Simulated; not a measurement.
# Mn2K2P2, r2SCAN0: a self-consistent calculation at fixed positions

Program: an electronic-structure code (development build), plane waves with its own PAW datasets. The cell is strained, with displaced atoms. It was generated, and needn't be a real material.

## Input

Lengths are in Å, energies in eV and positions fractional. Keys for the starting density, mixing and convergence are left out.

```yaml
crystal:
  lattice:
    - [4.286888, 0.030382, -0.021636]
    - [0.030382, 4.252384, 0.001356]
    - [-0.038808, 0.002433, 7.723701]
  atoms:
    - { symbol: Mn, position: [0.984375, 0.964494, 0.975364], spin: 4.5 }
    - { symbol: Mn, position: [0.452558, 0.483127, 0.034028], spin: 4.5 }
    - { symbol: K, position: [0.498705, 0.956741, 0.618319] }
    - { symbol: K, position: [0.010741, 0.532196, 0.390916] }
    - { symbol: P, position: [0.516631, 0.979277, 0.175881] }
    - { symbol: P, position: [0.020227, 0.470601, 0.783477] }
kpoints:
  mp_grid: { grid: [4, 4, 3], shift: [0, 0, 0] }
magnetization:
  spin_polarized: true
scf:
  occupations: { method: fermi_dirac }
hamiltonian:
  pseudopotentials: { kind: paw }
  xc: r2scan0
basis:
  ecutwfc: 500
```

## Result

- Free energy: -12411.9016 eV per cell, -2068.6503 eV per atom (its zero depends on the PAW datasets)
- Energy extrapolated to zero smearing: -12411.9016 eV per cell
- Valence electrons: 58
- k-points at the start of the run: 26
- Spin: collinear
- Total spin moment of the cell: about 0.0 μB

Electrons near each atom are the smooth valence density's integral over a sphere (radii in Å: Mn 1.40, K 1.40, P 1.39). The spheres may overlap, only waves up to 11 Å⁻¹ are summed, and the values aren't ionic charges. The spin moments are the program's own, from other spheres that don't overlap.

| Atom | Electrons | Spin moment, μB |
|---|---|---|
| Mn 1 | 13.97 | -4.37 |
| Mn 2 | 14.06 | 4.24 |
| K 3 | 7.87 | 0.00 |
| K 4 | 7.87 | 0.00 |
| P 5 | 4.67 | -0.01 |
| P 6 | 4.52 | 0.02 |

Long-wave Fourier components of the smooth valence density, as the integral over the cell of the density times exp(-iG·r), in electrons:

| h k l | d, Å | Re | Im |
|---|---|---|---|
| 0 0 1 | 7.723 | 18.4 | -0.02 |
| 1 0 0 | 4.286 | 0.44 | -2.96 |
| 0 1 0 | 4.252 | -0.32 | 4.27 |
| 0 0 2 | 3.862 | 18.9 | -2.56 |
| 1 0 -1 | 3.764 | 0.20 | -3.29 |
| 1 0 1 | 3.732 | -0.80 | -0.34 |
| 0 1 1 | 3.726 | 0.71 | 5.87 |
| 0 1 -1 | 3.724 | 1.01 | -7.31 |
| 1 1 0 | 3.040 | 5.75 | 7.17 |
| 1 -1 0 | 2.998 | 6.91 | 2.32 |
| 1 0 -2 | 2.884 | 1.85 | -20.4 |
| 0 1 2 | 2.860 | -0.28 | -2.46 |
| 0 1 -2 | 2.858 | 0.69 | 5.64 |
| 1 0 2 | 2.855 | -0.16 | 16.7 |

This state isn't known to be the ground state.
